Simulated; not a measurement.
# Sb3Pr2Pd2, PBE: a self-consistent calculation at fixed positions

Program: an electronic-structure code (development build), plane waves with its own PAW datasets. The cell is a crystal's, with a point defect. It was generated, and needn't be a real material.

## Input

Lengths are in Å, energies in eV and positions fractional. Keys for the starting density, mixing and convergence are left out.

```yaml
crystal:
  lattice:
    - [4.358694, -0.10363, 0.015765]
    - [-0.10363, 4.341557, -0.078044]
    - [0.034581, -0.171194, 9.680587]
  atoms:
    - { symbol: Sb, position: [0.763936, 0.263305, 0.495555], spin: 0.94 }
    - { symbol: Sb, position: [0.278619, 0.727763, 0.4949], spin: 0.94 }
    - { symbol: Sb, position: [0.269155, 0.256323, 0.662508], spin: 0.94 }
    - { symbol: Pr, position: [0.245782, 0.252348, 0.257066], spin: 0.94 }
    - { symbol: Pr, position: [0.746564, 0.779392, 0.741663], spin: 0.94 }
    - { symbol: Pd, position: [0.746389, 0.237136, 0.005497], spin: 0.94 }
    - { symbol: Pd, position: [0.199089, 0.756666, 0.001065], spin: 0.94 }
kpoints:
  mp_grid: { grid: [4, 4, 2], shift: [0.0, 0.5, 0.0] }
magnetization:
  spin_polarized: true
scf:
  occupations: { method: fermi_dirac }
  lower_state_search: "off"
hamiltonian:
  pseudopotentials: { kind: paw }
  xc: pbe
basis:
  ecutwfc: 420
```

## Result

- Free energy: -47267.4768 eV per cell, -6752.4967 eV per atom (its zero depends on the PAW datasets)
- Valence electrons: 107
- Spin: collinear
- Total spin moment of the cell: about 4.6 μB

Electrons near each atom are the smooth valence density's integral over a sphere (radii in Å: Sb 1.40, Pr 1.40, Pd 1.40). The spheres may overlap, only waves up to 11 Å⁻¹ are summed, and the values aren't ionic charges. The spin moments are the program's own, from other spheres that don't overlap.

| Atom | Electrons | Spin moment, μB |
|---|---|---|
| Sb 1 | 13.41 | -0.01 |
| Sb 2 | 13.42 | -0.01 |
| Sb 3 | 13.47 | -0.01 |
| Pr 4 | 10.44 | 2.25 |
| Pr 5 | 10.55 | 2.08 |
| Pd 6 | 17.03 | -0.05 |
| Pd 7 | 17.03 | -0.05 |

Long-wave Fourier components of the smooth valence density, as its integral over the cell times exp(-iG·r), in electrons:

| h k l | d, Å | Re | Im |
|---|---|---|---|
| 0 0 1 | 9.676 | -2.19 | 10.5 |
| 0 0 2 | 4.838 | 30.7 | -10.6 |
| 1 0 0 | 4.355 | 1.88 | -10.3 |
| 0 1 0 | 4.336 | 0.23 | -11.4 |
| 0 1 -1 | 4.010 | 10.9 | 4.49 |
| 1 0 1 | 3.980 | -0.26 | 4.61 |
| 1 0 -1 | 3.962 | 11.7 | 7.56 |
| 0 1 1 | 3.905 | -2.08 | 6.82 |
| 0 1 -2 | 3.287 | 6.35 | 4.50 |
| 1 0 2 | 3.246 | -2.91 | 5.95 |
| 1 0 -2 | 3.227 | 9.37 | 4.01 |
| 0 0 3 | 3.225 | 17.2 | -2.64 |
| 0 1 2 | 3.174 | -9.07 | 4.31 |
| 1 -1 0 | 3.148 | -20.2 | 0.15 |

This state isn't known to be the ground state. An open f shell has many self-consistent states, and a run often ends in a higher one.
